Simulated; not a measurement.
# PdBr2Fe, a composed functional: a self-consistent calculation at fixed positions

Program: an electronic-structure code (development build), plane waves with its own PAW datasets. The cell is a known structure type with other elements put in, then strained and with its atoms displaced. It was generated, and needn't be a real material.

## Input

Lengths are in Å, energies in eV and positions fractional. Keys for the starting density, mixing and convergence are left out.

```yaml
crystal:
  lattice:
    - [3.752392, -0.00039, -0.047073]
    - [-1.876534, 3.235402, 0.029536]
    - [-1.97229, 1.092718, 7.682081]
  atoms:
    - { symbol: Pd, position: [0.947693, 0.983915, 0.976055] }
    - { symbol: Br, position: [0.092344, 0.865517, 0.328988] }
    - { symbol: Br, position: [0.860423, 0.080229, 0.679243] }
    - { symbol: Fe, position: [0.387162, 0.390012, 0.485099] }
kpoints:
  mp_grid: { grid: [4, 4, 1], shift: [0, 0, 0] }
magnetization:
  spin_polarized: false
scf:
  occupations: { method: gaussian, width: 0.0202 }
hamiltonian:
  pseudopotentials: { kind: paw }
  xc:
    exchange: pbe
    correlation: pbe
    exx: { coeff: 0.273, omega: 0.152 }
basis:
  ecutwfc: 420
```

## Result

The hybrid ran on the mesh above. Its free energy and density were then corrected to a 6×6×3 mesh, by adding the change that a PBE run showed between the two meshes.

- Free energy: -17023.8808 eV per cell, -4255.9702 eV per atom (its zero depends on the PAW datasets)
- Valence electrons: 48
- k-points at the start of the run: 10
- Spin: not polarised

Electrons near each atom are the smooth valence density's integral over a sphere (radii in Å: Pd 1.40, Br 1.40, Fe 1.40). The spheres may overlap, only waves up to 11 Å⁻¹ are summed, and the values aren't ionic charges.

| Atom | Electrons |
|---|---|
| Pd 1 | 17.27 |
| Br 2 | 6.29 |
| Br 3 | 6.33 |
| Fe 4 | 15.57 |

Long-wave Fourier components of the smooth valence density, as its integral over the cell times exp(-iG·r), in electrons:

| h k l | d, Å | Re | Im |
|---|---|---|---|
| 0 0 1 | 7.655 | -3.79 | 1.30 |
| 0 0 2 | 3.827 | 21.1 | 6.76 |
| 1 -1 -1 | 3.224 | 5.62 | 1.88 |
| 1 0 0 | 3.204 | 7.37 | -3.07 |
| 0 1 0 | 3.202 | 8.01 | -5.48 |
| 1 0 -1 | 3.139 | 23.0 | 9.16 |
| 0 1 1 | 3.117 | 21.1 | 11.4 |
| 1 -1 0 | 3.104 | 24.3 | 2.90 |
| 1 -1 -2 | 2.854 | 17.6 | -2.87 |
| 0 1 -1 | 2.814 | 15.7 | 4.82 |
| 1 0 1 | 2.801 | 12.8 | 12.5 |
| 1 0 -2 | 2.675 | -2.77 | -5.92 |
| 0 1 2 | 2.650 | -1.11 | -4.53 |
| 1 -1 1 | 2.622 | -4.71 | 2.88 |

This state isn't known to be the ground state.
